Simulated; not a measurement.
# I2CH2, revPBE: a self-consistent calculation at fixed positions

Program: an electronic-structure code (development build), plane waves with its own PAW datasets. The cell is strained, with displaced atoms. It was generated, and needn't be a real material.

## Input

Lengths are in Å, energies in eV and positions fractional. Keys for the starting density, mixing and convergence are left out.

```yaml
crystal:
  lattice:
    - [-3.558419, 0.019469, 2.236354]
    - [3.645223, -0.025708, 2.370092]
    - [0.003018, 6.605138, 2.29463]
  atoms:
    - { symbol: I, position: [0.122837, 0.112556, 0.267963] }
    - { symbol: I, position: [0.377838, 0.376909, 0.726172] }
    - { symbol: C, position: [0.987303, 0.991195, 0.006202] }
    - { symbol: H, position: [0.774816, 0.98899, 0.999677] }
    - { symbol: H, position: [0.9838, 0.762744, 0.005257] }
kpoints:
  mp_grid: { grid: [5, 5, 3], shift: [0.5, 0.5, 0.0] }
magnetization:
  spin_polarized: false
scf:
  occupations: { method: fermi_dirac }
  lower_state_search: "off"
hamiltonian:
  pseudopotentials: { kind: paw }
  xc: revpbe
basis:
  ecutwfc: 420
```

## Result

- Free energy: -15320.9783 eV per cell, -3064.1957 eV per atom (its zero depends on the PAW datasets)
- Energy extrapolated to zero smearing: -15320.9783 eV per cell
- Valence electrons: 40
- k-points at the start of the run: 38
- Spin: not polarised

Electrons near each atom are the smooth valence density's integral over a sphere (radii in Å: I 1.40, C 1.06, H 0.66). The spheres may overlap, only waves up to 11 Å⁻¹ are summed, and the values aren't ionic charges.

| Atom | Electrons |
|---|---|
| I 1 | 15.16 |
| I 2 | 15.11 |
| C 3 | 4.51 |
| H 4 | 1.17 |
| H 5 | 1.02 |

Long-wave Fourier components of the smooth valence density, as its integral over the cell times exp(-iG·r), in electrons:

| h k l | d, Å | Re | Im |
|---|---|---|---|
| 0 0 1 | 6.608 | 1.37 | -0.22 |
| 0 1 0 | 3.790 | 4.14 | -15.2 |
| 0 1 1 | 3.772 | 4.42 | -14.5 |
| 1 0 1 | 3.670 | 3.81 | -13.7 |
| 1 0 0 | 3.660 | 3.55 | -15.3 |
| 1 -1 0 | 3.600 | 26.0 | -0.74 |
| 0 0 2 | 3.304 | -17.4 | -1.03 |
| 1 -1 1 | 3.178 | -0.50 | 0.01 |
| 1 -1 -1 | 3.145 | 0.75 | 0.26 |
| 0 1 -1 | 2.952 | 2.68 | 17.3 |
| 0 1 2 | 2.927 | 1.81 | 17.3 |
| 1 0 2 | 2.890 | 2.36 | 17.5 |
| 1 0 -1 | 2.877 | 3.20 | 16.7 |
| 1 -1 2 | 2.449 | -13.8 | -0.12 |

This state isn't known to be the ground state.
